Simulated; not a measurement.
# Pr4Ge4Sc2, r2SCAN: a self-consistent calculation at fixed positions

Program: an electronic-structure code (development build), plane waves with its own PAW datasets. The cell is a known structure type with other elements put in, at an estimated volume. It was generated, and needn't be a real material.

## Input

Lengths are in Å, energies in eV and positions fractional. Keys for the starting density, mixing and convergence are left out.

```yaml
crystal:
  lattice:
    - [7.49296, 0.0, 0.0]
    - [0.0, 7.49296, 0.0]
    - [0.0, 0.0, 4.413179]
  atoms:
    - { symbol: Pr, position: [0.17829, 0.67829, 0.5] }
    - { symbol: Pr, position: [0.32171, 0.17829, 0.5] }
    - { symbol: Pr, position: [0.82171, 0.32171, 0.5] }
    - { symbol: Pr, position: [0.67829, 0.82171, 0.5] }
    - { symbol: Ge, position: [0.37965, 0.87966, 0.0] }
    - { symbol: Ge, position: [0.12034, 0.37965, 0.0] }
    - { symbol: Ge, position: [0.62035, 0.12034, 0.0] }
    - { symbol: Ge, position: [0.87966, 0.62035, 0.0] }
    - { symbol: Sc, position: [0.0, 0.0, 0.0] }
    - { symbol: Sc, position: [0.5, 0.5, 0.0] }
kpoints:
  mp_grid: { grid: [3, 3, 4], shift: [0.5, 0.5, 0.0] }
magnetization:
  spin_polarized: false
scf:
  occupations: { method: fermi_dirac }
  lower_state_search: standard
hamiltonian:
  pseudopotentials: { kind: paw }
  xc: r2scan
basis:
  ecutwfc: 500
```

## Result

- Free energy: -49290.6901 eV per cell, -4929.0690 eV per atom (its zero depends on the PAW datasets)
- Energy extrapolated to zero smearing: -49289.9961 eV per cell
- Valence electrons: 130
- k-points at the start of the run: 19 (the crystal's symmetry wasn't imposed)
- Spin: not polarised

Electrons near each atom are the smooth valence density's integral over a sphere (radii in Å: Pr 1.40, Ge 1.40, Sc 1.40). The spheres may overlap, only waves up to 11 Å⁻¹ are summed, and the values aren't ionic charges.

| Atom | Electrons |
|---|---|
| Pr 1 | 10.42 |
| Pr 2 | 10.42 |
| Pr 3 | 10.42 |
| Pr 4 | 10.42 |
| Ge 5 | 13.12 |
| Ge 6 | 13.12 |
| Ge 7 | 13.12 |
| Ge 8 | 13.12 |
| Sc 9 | 9.38 |
| Sc 10 | 9.38 |

Long-wave Fourier components of the smooth valence density, as its integral over the cell times exp(-iG·r), in electrons:

| h k l | d, Å | Re | Im |
|---|---|---|---|
| 1 1 0 | 5.298 | -15.5 | 0.00 |
| 1 -1 0 | 5.298 | -15.5 | 0.00 |
| 0 0 1 | 4.413 | 28.9 | 0.00 |
| 0 2 0 | 3.747 | -0.79 | 0.00 |
| 2 0 0 | 3.747 | -0.79 | 0.00 |
| 1 1 1 | 3.391 | -3.34 | 0.00 |
| 1 1 -1 | 3.391 | -3.34 | 0.00 |
| 1 -1 1 | 3.391 | -3.34 | 0.00 |
| 1 -1 -1 | 3.391 | -3.34 | 0.00 |
| 1 2 0 | 3.351 | 10.3 | 0.00 |
| 1 -2 0 | 3.351 | -10.3 | 0.00 |
| 2 1 0 | 3.351 | -10.3 | 0.00 |
| 2 -1 0 | 3.351 | 10.3 | 0.00 |
| 0 2 1 | 2.856 | 26.7 | -0.03 |

This state isn't known to be the ground state.
